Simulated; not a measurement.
# Be16O15, r2SCAN: a self-consistent calculation at fixed positions

Program: an electronic-structure code (development build), plane waves with its own PAW datasets. The cell is a crystal's, with a point defect. It was generated, and needn't be a real material.

## Input

Lengths are in Å, energies in eV and positions fractional. Keys for the starting density, mixing and convergence are left out.

```yaml
crystal:
  lattice:
    - [5.473489, 0.0, 0.0]
    - [-2.7367445, 4.74018052, 0.0]
    - [0.0, 0.0, 8.83968474]
  atoms:
    - { symbol: Be, position: [0.166666667, 0.833333333, 0.0] }
    - { symbol: Be, position: [0.166666667, 0.833333333, 0.5] }
    - { symbol: Be, position: [0.166666667, 0.333333333, 0.0], spin: 0.25 }
    - { symbol: Be, position: [0.166666667, 0.333333333, 0.5] }
    - { symbol: Be, position: [0.666666667, 0.833333333, 0.0], spin: 0.25 }
    - { symbol: Be, position: [0.666666667, 0.833333333, 0.5] }
    - { symbol: Be, position: [0.666666667, 0.333333333, 0.0], spin: 0.25 }
    - { symbol: Be, position: [0.666666667, 0.333333333, 0.5] }
    - { symbol: Be, position: [0.333333333, 0.666666667, 0.25] }
    - { symbol: Be, position: [0.333333333, 0.666666667, 0.75] }
    - { symbol: Be, position: [0.333333333, 0.166666667, 0.25] }
    - { symbol: Be, position: [0.333333333, 0.166666667, 0.75] }
    - { symbol: Be, position: [0.833333333, 0.666666667, 0.25] }
    - { symbol: Be, position: [0.833333333, 0.666666667, 0.75] }
    - { symbol: Be, position: [0.833333333, 0.166666667, 0.25] }
    - { symbol: Be, position: [0.833333333, 0.166666667, 0.75], spin: 0.25 }
    - { symbol: O, position: [0.166666667, 0.833333333, 0.1895] }
    - { symbol: O, position: [0.166666667, 0.833333333, 0.6895] }
    - { symbol: O, position: [0.166666667, 0.333333333, 0.1895] }
    - { symbol: O, position: [0.166666667, 0.333333333, 0.6895] }
    - { symbol: O, position: [0.666666667, 0.833333333, 0.1895] }
    - { symbol: O, position: [0.666666667, 0.833333333, 0.6895] }
    - { symbol: O, position: [0.666666667, 0.333333333, 0.1895] }
    - { symbol: O, position: [0.666666667, 0.333333333, 0.6895] }
    - { symbol: O, position: [0.333333333, 0.666666667, 0.4395] }
    - { symbol: O, position: [0.333333333, 0.666666667, 0.9395] }
    - { symbol: O, position: [0.333333333, 0.166666667, 0.4395] }
    - { symbol: O, position: [0.333333333, 0.166666667, 0.9395] }
    - { symbol: O, position: [0.833333333, 0.666666667, 0.4395] }
    - { symbol: O, position: [0.833333333, 0.666666667, 0.9395] }
    - { symbol: O, position: [0.833333333, 0.166666667, 0.4395] }
kpoints:
  mp_grid: { grid: [4, 4, 2], shift: [0.0, 0.0, 0.0] }
magnetization:
  spin_polarized: true
scf:
  occupations: { method: fermi_dirac, width: 0.0552 }
hamiltonian:
  pseudopotentials: { kind: paw }
  xc: r2scan
basis:
  ecutwfc: 500
total_charge: 1
```

## Result

- Free energy: -10077.4789 eV per cell, -325.0800 eV per atom (its zero depends on the PAW datasets)
- Energy extrapolated to zero smearing: -10077.4789 eV per cell
- Valence electrons: 121
- k-points at the start of the run: 8
- Spin: collinear
- Total spin moment of the cell: about 1.0 μB

Electrons near each atom are the smooth valence density's integral over a sphere (radii in Å: Be 1.31, O 0.95). The spheres may overlap, only waves up to 11 Å⁻¹ are summed, and the values aren't ionic charges. The spin moments are the program's own, from other spheres that don't overlap.

| Atom | Electrons | Spin moment, μB |
|---|---|---|
| Be 1 | 4.11 | 0.00 |
| Be 2 | 4.10 | 0.00 |
| Be 3 | 3.36 | 0.03 |
| Be 4 | 4.09 | 0.00 |
| Be 5 | 3.36 | 0.03 |
| Be 6 | 4.09 | 0.00 |
| Be 7 | 3.36 | 0.03 |
| Be 8 | 4.09 | 0.00 |
| Be 9 | 4.09 | 0.00 |
| Be 10 | 4.11 | 0.00 |
| Be 11 | 4.09 | 0.00 |
| Be 12 | 4.11 | 0.00 |
| Be 13 | 4.09 | 0.00 |
| Be 14 | 4.11 | 0.00 |
| Be 15 | 4.10 | 0.00 |
| Be 16 | 3.40 | 0.02 |
| O 17 | 5.93 | 0.00 |
| O 18 | 5.93 | 0.00 |
| O 19 | 5.92 | 0.02 |
| O 20 | 5.92 | 0.02 |
| O 21 | 5.92 | 0.02 |
| O 22 | 5.92 | 0.02 |
| O 23 | 5.92 | 0.02 |
| O 24 | 5.92 | 0.02 |
| O 25 | 5.93 | 0.00 |
| O 26 | 5.92 | 0.02 |
| O 27 | 5.93 | 0.00 |
| O 28 | 5.92 | 0.02 |
| O 29 | 5.93 | 0.00 |
| O 30 | 5.92 | 0.02 |
| O 31 | 5.93 | 0.00 |

Long-wave Fourier components of the smooth valence density, as its integral over the cell times exp(-iG·r), in electrons:

| h k l | d, Å | Re | Im |
|---|---|---|---|
| 0 0 1 | 8.840 | -5.63 | -2.25 |
| 0 1 0 | 4.740 | -2.72 | 4.84 |
| 1 0 0 | 4.740 | -2.72 | -4.84 |
| 1 -1 0 | 4.740 | 2.72 | -4.84 |
| 0 0 2 | 4.420 | -3.97 | -3.76 |
| 0 1 1 | 4.178 | -4.22 | 3.31 |
| 0 1 -1 | 4.178 | -0.76 | 5.31 |
| 1 0 1 | 4.178 | -0.76 | -5.31 |
| 1 0 -1 | 4.178 | -4.22 | -3.31 |
| 1 -1 1 | 4.178 | 4.22 | -3.31 |
| 1 -1 -1 | 4.178 | 0.76 | -5.31 |
| 0 1 2 | 3.233 | -4.61 | 1.31 |
| 0 1 -2 | 3.233 | 1.09 | 4.68 |
| 1 0 2 | 3.233 | 1.09 | -4.68 |

This state isn't known to be the ground state.
